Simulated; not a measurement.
# WOCl4, r2SCAN with spin-orbit coupling: a self-consistent calculation at fixed positions

Program: an electronic-structure code (development build), plane waves with its own PAW datasets. The cell is strained, with displaced atoms. It was generated, and needn't be a real material.

## Input

Lengths are in Å, energies in eV and positions fractional. Keys for the starting density, mixing and convergence are left out.

```yaml
crystal:
  lattice:
    - [-0.032735, 0.009141, 3.98565]
    - [4.290839, -4.183415, 1.94838]
    - [4.27214, 4.131981, -2.017866]
  atoms:
    - { symbol: W, position: [0.01826, 0.990753, 0.007167], spin: 1, spin_axis: [0.68064, 0.65831, -0.32149] }
    - { symbol: O, position: [0.549766, 0.002563, 0.995454] }
    - { symbol: Cl, position: [0.348388, 0.801941, 0.320586] }
    - { symbol: Cl, position: [0.141092, 0.682378, 0.810551] }
    - { symbol: Cl, position: [0.801067, 0.197562, 0.670815] }
    - { symbol: Cl, position: [0.007695, 0.331842, 0.197596] }
kpoints:
  mp_grid: { grid: [5, 3, 3], shift: [0.0, 0.0, 0.5] }
magnetization:
  noncollinear: true
  spin_orbit: true
scf:
  occupations: { method: fermi_dirac }
hamiltonian:
  pseudopotentials: { kind: paw_fr }
  xc: r2scan
basis:
  ecutwfc: 500
```

## Result

- Free energy: -15279.6196 eV per cell, -2546.6033 eV per atom (its zero depends on the PAW datasets)
- Energy extrapolated to zero smearing: -15279.6196 eV per cell
- Valence electrons: 48
- k-points at the start of the run: 45
- Spin: spinor wavefunctions, with every site's spin moment under 0.01 μB

Electrons near each atom are the smooth valence density's integral over a sphere (radii in Å: W 1.40, O 0.95, Cl 1.28). The spheres may overlap, only waves up to 11 Å⁻¹ are summed, and the values aren't ionic charges.

| Atom | Electrons |
|---|---|
| W 1 | 12.82 |
| O 2 | 5.73 |
| Cl 3 | 6.31 |
| Cl 4 | 6.27 |
| Cl 5 | 6.23 |
| Cl 6 | 6.21 |

Long-wave Fourier components of the smooth valence density, as the integral over the cell of the density times exp(-iG·r), in electrons:

| h k l | d, Å | Re | Im |
|---|---|---|---|
| 0 1 0 | 6.005 | 15.4 | 0.69 |
| 0 0 1 | 5.932 | 15.7 | -0.57 |
| 0 1 1 | 4.281 | 11.7 | 1.16 |
| 0 1 -1 | 4.162 | 11.4 | 0.87 |
| 1 0 -1 | 3.636 | 10.7 | -2.60 |
| 1 0 0 | 3.601 | 9.71 | -2.38 |
| 1 1 0 | 3.591 | 10.3 | -2.10 |
| 1 1 -1 | 3.588 | 10.9 | -2.10 |
| 0 2 0 | 3.002 | 1.76 | 1.10 |
| 0 0 2 | 2.966 | 2.05 | -0.39 |
| 1 -1 -1 | 2.783 | 0.78 | 0.82 |
| 1 0 -2 | 2.763 | -6.47 | 5.86 |
| 1 -1 0 | 2.751 | -7.20 | 4.71 |
| 1 2 0 | 2.737 | 1.88 | 2.36 |

This state isn't known to be the ground state.
